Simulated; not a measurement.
# Bi2O4HoBr, PBE: a self-consistent calculation at fixed positions

Program: an electronic-structure code (development build), plane waves with its own PAW datasets. The cell is strained, with displaced atoms. It was generated, and needn't be a real material.

## Input

Lengths are in Å, energies in eV and positions fractional. Keys for the starting density, mixing and convergence are left out.

```yaml
crystal:
  lattice:
    - [3.799262, -0.003632, 0.073025]
    - [-0.003632, 4.059659, -0.03274]
    - [0.17271, -0.077433, 9.477588]
  atoms:
    - { symbol: Bi, position: [0.48072, 0.490078, 0.724716] }
    - { symbol: Bi, position: [0.508984, 0.509595, 0.28299] }
    - { symbol: O, position: [0.495122, 0.987268, 0.867458] }
    - { symbol: O, position: [0.965495, 0.528247, 0.82957] }
    - { symbol: O, position: [0.526263, 0.985696, 0.144059] }
    - { symbol: O, position: [0.983562, 0.487288, 0.138042] }
    - { symbol: Ho, position: [0.030132, 0.975111, 0.001495] }
    - { symbol: Br, position: [0.963547, 0.008484, 0.501519] }
kpoints:
  mp_grid: { grid: [5, 5, 2], shift: [0.5, 0.0, 0.0] }
magnetization:
  spin_polarized: false
scf:
  occupations: { method: fermi_dirac }
  lower_state_search: "off"
hamiltonian:
  pseudopotentials: { kind: paw }
  xc: pbe
basis:
  ecutwfc: 420
```

## Result

- Free energy: -41166.5698 eV per cell, -5145.8212 eV per atom (its zero depends on the PAW datasets)
- Energy extrapolated to zero smearing: -41166.2353 eV per cell
- Valence electrons: 82
- k-points at the start of the run: 26
- Spin: not polarised

Electrons near each atom are the smooth valence density's integral over a sphere (radii in Å: Bi 1.40, O 0.95, Ho 1.40, Br 1.40). The spheres may overlap, only waves up to 11 Å⁻¹ are summed, and the values aren't ionic charges.

| Atom | Electrons |
|---|---|
| Bi 1 | 12.71 |
| Bi 2 | 12.57 |
| O 3 | 5.63 |
| O 4 | 5.68 |
| O 5 | 5.60 |
| O 6 | 5.61 |
| Ho 7 | 18.98 |
| Br 8 | 6.06 |

Long-wave Fourier components of the smooth valence density, as its integral over the cell times exp(-iG·r), in electrons:

| h k l | d, Å | Re | Im |
|---|---|---|---|
| 0 0 1 | 9.472 | 22.6 | 0.40 |
| 0 0 2 | 4.736 | -4.26 | -0.12 |
| 0 1 0 | 4.059 | 0.22 | 3.62 |
| 1 0 0 | 3.797 | 0.03 | -0.31 |
| 0 1 -1 | 3.753 | 15.5 | 4.30 |
| 0 1 1 | 3.709 | 15.7 | 2.34 |
| 1 0 1 | 3.571 | 15.4 | -1.79 |
| 1 0 -1 | 3.480 | 11.8 | -2.84 |
| 0 0 3 | 3.157 | 2.80 | -2.81 |
| 0 1 -2 | 3.107 | 34.8 | 1.70 |
| 0 1 2 | 3.058 | 31.7 | 1.34 |
| 1 0 2 | 3.018 | 29.1 | -4.04 |
| 1 0 -2 | 2.910 | 28.1 | -0.27 |
| 1 -1 0 | 2.775 | 12.1 | -3.68 |

This state isn't known to be the ground state.
